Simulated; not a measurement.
# TiO3Ba, a composed functional: a self-consistent calculation at fixed positions

Program: an electronic-structure code (development build), plane waves with its own PAW datasets. The cell matches entry 1525437 of the Crystallography Open Database, at 1.041 times its volume per atom.

## Input

Lengths are in Å, energies in eV and positions fractional. Keys for the starting density, mixing and convergence are left out.

```yaml
crystal:
  lattice:
    - [4.04496386, 0.0, 0.0]
    - [0.0, 4.04496386, 0.0]
    - [0.0, 0.0, 4.07891258]
  atoms:
    - { symbol: Ti, position: [0.5, 0.5, 0.51] }
    - { symbol: O, position: [0.5, 0.0, 0.479] }
    - { symbol: O, position: [0.0, 0.5, 0.479] }
    - { symbol: O, position: [0.5, 0.5, 0.978] }
    - { symbol: Ba, position: [0.0, 0.0, 0.0] }
kpoints:
  mp_grid: { grid: [5, 5, 5], shift: [0.0, 0.0, 0.5] }
magnetization:
  spin_polarized: false
scf:
  occupations: { method: fermi_dirac }
  lower_state_search: "off"
hamiltonian:
  pseudopotentials: { kind: paw }
  xc:
    exchange: { pbe: { weight: 1.0, kappa: 1.154, mu: 0.1361 } }
    correlation: pbe
basis:
  ecutwfc: 420
```

## Result

- Free energy: -10034.3157 eV per cell, -2006.8631 eV per atom (its zero depends on the PAW datasets)
- Energy extrapolated to zero smearing: -10034.3157 eV per cell
- Valence electrons: 40
- k-points at the start of the run: 18
- Spin: not polarised

Electrons near each atom are the smooth valence density's integral over a sphere (radii in Å: Ti 1.40, O 0.95, Ba 1.40). The spheres may overlap, only waves up to 11 Å⁻¹ are summed, and the values aren't ionic charges.

| Atom | Electrons |
|---|---|
| Ti 1 | 11.56 |
| O 2 | 5.66 |
| O 3 | 5.66 |
| O 4 | 5.66 |
| Ba 5 | 7.42 |

Long-wave Fourier components of the smooth valence density, as its integral over the cell times exp(-iG·r), in electrons:

| h k l | d, Å | Re | Im |
|---|---|---|---|
| 0 0 1 | 4.079 | -8.48 | -0.09 |
| 0 1 0 | 4.045 | -8.51 | 0.00 |
| 1 0 0 | 4.045 | -8.51 | 0.00 |
| 0 1 1 | 2.872 | 5.70 | -1.06 |
| 0 1 -1 | 2.872 | 5.70 | 1.06 |
| 1 0 1 | 2.872 | 5.70 | -1.06 |
| 1 0 -1 | 2.872 | 5.70 | 1.06 |
| 1 1 0 | 2.860 | 5.63 | 0.00 |
| 1 -1 0 | 2.860 | 5.63 | 0.00 |
| 1 1 1 | 2.342 | 7.03 | 1.85 |
| 1 1 -1 | 2.342 | 7.03 | -1.85 |
| 1 -1 1 | 2.342 | 7.03 | 1.85 |
| 1 -1 -1 | 2.342 | 7.03 | -1.85 |
| 0 0 2 | 2.039 | 14.8 | 1.88 |

This state isn't known to be the ground state.
